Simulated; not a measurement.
# Tl2O9PbNb2, a composed functional: a self-consistent calculation at fixed positions

Program: an electronic-structure code (development build), plane waves with its own PAW datasets. The cell is a known structure type with other elements put in, then strained and with its atoms displaced. It was generated, and needn't be a real material.

## Input

Lengths are in Å, energies in eV and positions fractional. Keys for the starting density, mixing and convergence are left out.

```yaml
crystal:
  lattice:
    - [-2.720933, 2.67918, 0.083516]
    - [2.432574, 0.09967, 12.526267]
    - [2.777028, 2.735162, -0.052615]
  atoms:
    - { symbol: Tl, position: [0.208663, 0.408654, 0.802086] }
    - { symbol: Tl, position: [0.82349, 0.605102, 0.209122] }
    - { symbol: O, position: [0.252701, 0.499797, 0.25609] }
    - { symbol: O, position: [0.507551, 0.002237, 0.495181] }
    - { symbol: Pb, position: [0.005136, 0.00457, 0.015628] }
    - { symbol: O, position: [0.082752, 0.166977, 0.419682] }
    - { symbol: O, position: [0.402546, 0.832791, 0.093051] }
    - { symbol: Nb, position: [0.401123, 0.833442, 0.578063] }
    - { symbol: Nb, position: [0.599699, 0.176799, 0.412261] }
    - { symbol: O, position: [0.329441, 0.648326, 0.683315] }
    - { symbol: O, position: [0.658388, 0.362932, 0.344872] }
    - { symbol: O, position: [0.910824, 0.809401, 0.61635] }
    - { symbol: O, position: [0.59306, 0.172634, 0.921217] }
    - { symbol: O, position: [0.745436, 0.50181, 0.747741] }
kpoints:
  mp_grid: { grid: [5, 2, 5], shift: [0.0, 0.0, 0.5] }
magnetization:
  spin_polarized: false
scf:
  occupations: { method: fermi_dirac }
  lower_state_search: "off"
hamiltonian:
  pseudopotentials: { kind: paw }
  xc: { exchange: r2scan, correlation: pbesol }
basis:
  ecutwfc: 500
```

## Result

- Free energy: -49148.8759 eV per cell, -3510.6340 eV per atom (its zero depends on the PAW datasets)
- Energy extrapolated to zero smearing: -49148.8222 eV per cell
- Valence electrons: 120
- k-points at the start of the run: 26
- Spin: not polarised

Electrons near each atom are the smooth valence density's integral over a sphere (radii in Å: Tl 1.40, O 0.95, Pb 1.40, Nb 1.40). The spheres may overlap, only waves up to 11 Å⁻¹ are summed, and the values aren't ionic charges.

| Atom | Electrons |
|---|---|
| Tl 1 | 11.13 |
| Tl 2 | 11.03 |
| O 3 | 5.60 |
| O 4 | 5.72 |
| Pb 5 | 11.76 |
| O 6 | 5.88 |
| O 7 | 5.83 |
| Nb 8 | 11.93 |
| Nb 9 | 11.93 |
| O 10 | 5.46 |
| O 11 | 5.44 |
| O 12 | 5.82 |
| O 13 | 5.83 |
| O 14 | 5.59 |

Long-wave Fourier components of the smooth valence density, as its integral over the cell times exp(-iG·r), in electrons:

| h k l | d, Å | Re | Im |
|---|---|---|---|
| 0 1 0 | 12.582 | 2.10 | 0.65 |
| 0 2 0 | 6.291 | 8.41 | -1.48 |
| 0 3 0 | 4.194 | -18.9 | -2.59 |
| 0 0 1 | 3.866 | -10.1 | -0.67 |
| 0 1 1 | 3.835 | -8.34 | -1.37 |
| 1 0 0 | 3.797 | -8.44 | -0.76 |
| 1 -1 0 | 3.748 | -10.2 | -1.53 |
| 0 1 -1 | 3.570 | 2.77 | 1.74 |
| 1 1 0 | 3.531 | 2.52 | 1.55 |
| 0 2 1 | 3.498 | 1.30 | -1.24 |
| 1 -2 0 | 3.418 | -1.82 | 1.58 |
| 0 4 0 | 3.146 | -9.15 | 2.15 |
| 0 2 -1 | 3.122 | 22.7 | 0.79 |
| 1 2 0 | 3.106 | 23.0 | -5.23 |

This state isn't known to be the ground state.
